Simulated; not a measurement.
# Ag2Zr2Dy2, PBE: a self-consistent calculation at fixed positions

Program: an electronic-structure code (development build), plane waves with its own PAW datasets. The cell is a known structure type with other elements put in, then strained and with its atoms displaced. It was generated, and needn't be a real material.

## Input

Lengths are in Å, energies in eV and positions fractional. Keys for the starting density, mixing and convergence are left out.

```yaml
crystal:
  lattice:
    - [4.581722, 0.032109, 0.003947]
    - [-2.263054, 3.912219, -0.011489]
    - [0.006189, -0.017231, 7.176557]
  atoms:
    - { symbol: Ag, position: [0.654569, 0.366449, 0.32313] }
    - { symbol: Ag, position: [0.36094, 0.64974, 0.807931] }
    - { symbol: Zr, position: [0.724342, 0.414146, 0.709222] }
    - { symbol: Zr, position: [0.363005, 0.695374, 0.20654] }
    - { symbol: Dy, position: [0.004175, 0.960599, 0.995525] }
    - { symbol: Dy, position: [0.065087, 0.033149, 0.516084] }
kpoints:
  mp_grid: { grid: [5, 5, 3], shift: [0.5, 0.5, 0.5] }
magnetization:
  spin_polarized: false
scf:
  occupations: { method: fermi_dirac }
  lower_state_search: "off"
hamiltonian:
  pseudopotentials: { kind: paw }
  xc: pbe
basis:
  ecutwfc: 420
```

## Result

- Free energy: -44750.0339 eV per cell, -7458.3390 eV per atom (its zero depends on the PAW datasets)
- Energy extrapolated to zero smearing: -44749.3048 eV per cell
- Valence electrons: 102
- k-points at the start of the run: 38
- Spin: not polarised

Electrons near each atom are the smooth valence density's integral over a sphere (radii in Å: Ag 1.40, Zr 1.40, Dy 1.40). The spheres may overlap, only waves up to 11 Å⁻¹ are summed, and the values aren't ionic charges.

| Atom | Electrons |
|---|---|
| Ag 1 | 18.42 |
| Ag 2 | 18.47 |
| Zr 3 | 10.33 |
| Zr 4 | 10.15 |
| Dy 5 | 18.10 |
| Dy 6 | 18.11 |

Long-wave Fourier components of the smooth valence density, as its integral over the cell times exp(-iG·r), in electrons:

| h k l | d, Å | Re | Im |
|---|---|---|---|
| 0 0 1 | 7.176 | -1.29 | 3.07 |
| 1 0 0 | 3.982 | 4.50 | -3.68 |
| 1 -1 0 | 3.933 | 15.3 | -7.56 |
| 0 1 0 | 3.928 | 1.24 | 4.83 |
| 0 0 2 | 3.588 | -3.31 | 11.4 |
| 1 0 -1 | 3.483 | -8.56 | -10.5 |
| 1 0 1 | 3.481 | 9.73 | -3.18 |
| 1 -1 1 | 3.455 | -12.5 | 15.3 |
| 0 1 -1 | 3.453 | 11.9 | 18.5 |
| 1 -1 -1 | 3.444 | 12.1 | 10.5 |
| 0 1 1 | 3.439 | -7.87 | 16.3 |
| 1 0 -2 | 2.667 | 36.9 | 4.29 |
| 1 0 2 | 2.664 | 32.6 | -14.4 |
| 1 -1 2 | 2.656 | 30.6 | -9.89 |

This state isn't known to be the ground state.
